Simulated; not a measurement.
# Th2Sb4, revPBE: a self-consistent calculation at fixed positions

Program: an electronic-structure code (development build), plane waves with its own PAW datasets. The cell is a known structure type with other elements put in, at an estimated volume. It was generated, and needn't be a real material.

## Input

Lengths are in Å, energies in eV and positions fractional. Keys for the starting density, mixing and convergence are left out.

```yaml
crystal:
  lattice:
    - [6.573696, 0.0, 0.0]
    - [0.0, 7.496686, 0.0]
    - [0.0, 0.0, 3.567955]
  atoms:
    - { symbol: Th, position: [0.0, 0.0, 0.0] }
    - { symbol: Th, position: [0.5, 0.5, 0.5] }
    - { symbol: Sb, position: [0.1764, 0.3638, 0.0] }
    - { symbol: Sb, position: [0.8236, 0.6362, 0.0] }
    - { symbol: Sb, position: [0.6764, 0.1362, 0.5] }
    - { symbol: Sb, position: [0.3236, 0.8638, 0.5] }
kpoints:
  mp_grid: { grid: [3, 3, 5], shift: [0.5, 0.0, 0.5] }
magnetization:
  spin_polarized: false
scf:
  occupations: { method: fermi_dirac, width: 0.0846 }
  lower_state_search: "off"
hamiltonian:
  pseudopotentials: { kind: paw }
  xc: revpbe
basis:
  ecutwfc: 420
```

## Result

- Free energy: -52454.3038 eV per cell, -8742.3840 eV per atom (its zero depends on the PAW datasets)
- Energy extrapolated to zero smearing: -52454.2150 eV per cell
- Valence electrons: 84
- k-points at the start of the run: 12
- Spin: not polarised

Electrons near each atom are the smooth valence density's integral over a sphere (radii in Å: Th 1.40, Sb 1.40). The spheres may overlap, only waves up to 11 Å⁻¹ are summed, and the values aren't ionic charges.

| Atom | Electrons |
|---|---|
| Th 1 | 8.79 |
| Th 2 | 8.79 |
| Sb 3 | 13.27 |
| Sb 4 | 13.27 |
| Sb 5 | 13.27 |
| Sb 6 | 13.27 |

Long-wave Fourier components of the smooth valence density, as its integral over the cell times exp(-iG·r), in electrons:

| h k l | d, Å | Re | Im |
|---|---|---|---|
| 1 1 0 | 4.943 | 1.21 | 0.00 |
| 1 -1 0 | 4.943 | 1.21 | 0.00 |
| 0 2 0 | 3.748 | 5.34 | 0.00 |
| 2 0 0 | 3.287 | -14.0 | 0.00 |
| 1 2 0 | 3.256 | 33.7 | 0.00 |
| 1 -2 0 | 3.256 | -33.7 | 0.00 |
| 0 1 1 | 3.222 | -15.9 | 0.00 |
| 0 1 -1 | 3.222 | -15.9 | 0.00 |
| 1 0 1 | 3.136 | 24.7 | 0.00 |
| 1 0 -1 | 3.136 | 24.7 | 0.00 |
| 2 1 0 | 3.010 | -21.5 | 0.00 |
| 2 -1 0 | 3.010 | 21.5 | 0.00 |
| 1 1 1 | 2.893 | -23.3 | 0.00 |
| 1 1 -1 | 2.893 | -23.3 | 0.00 |

This state isn't known to be the ground state.
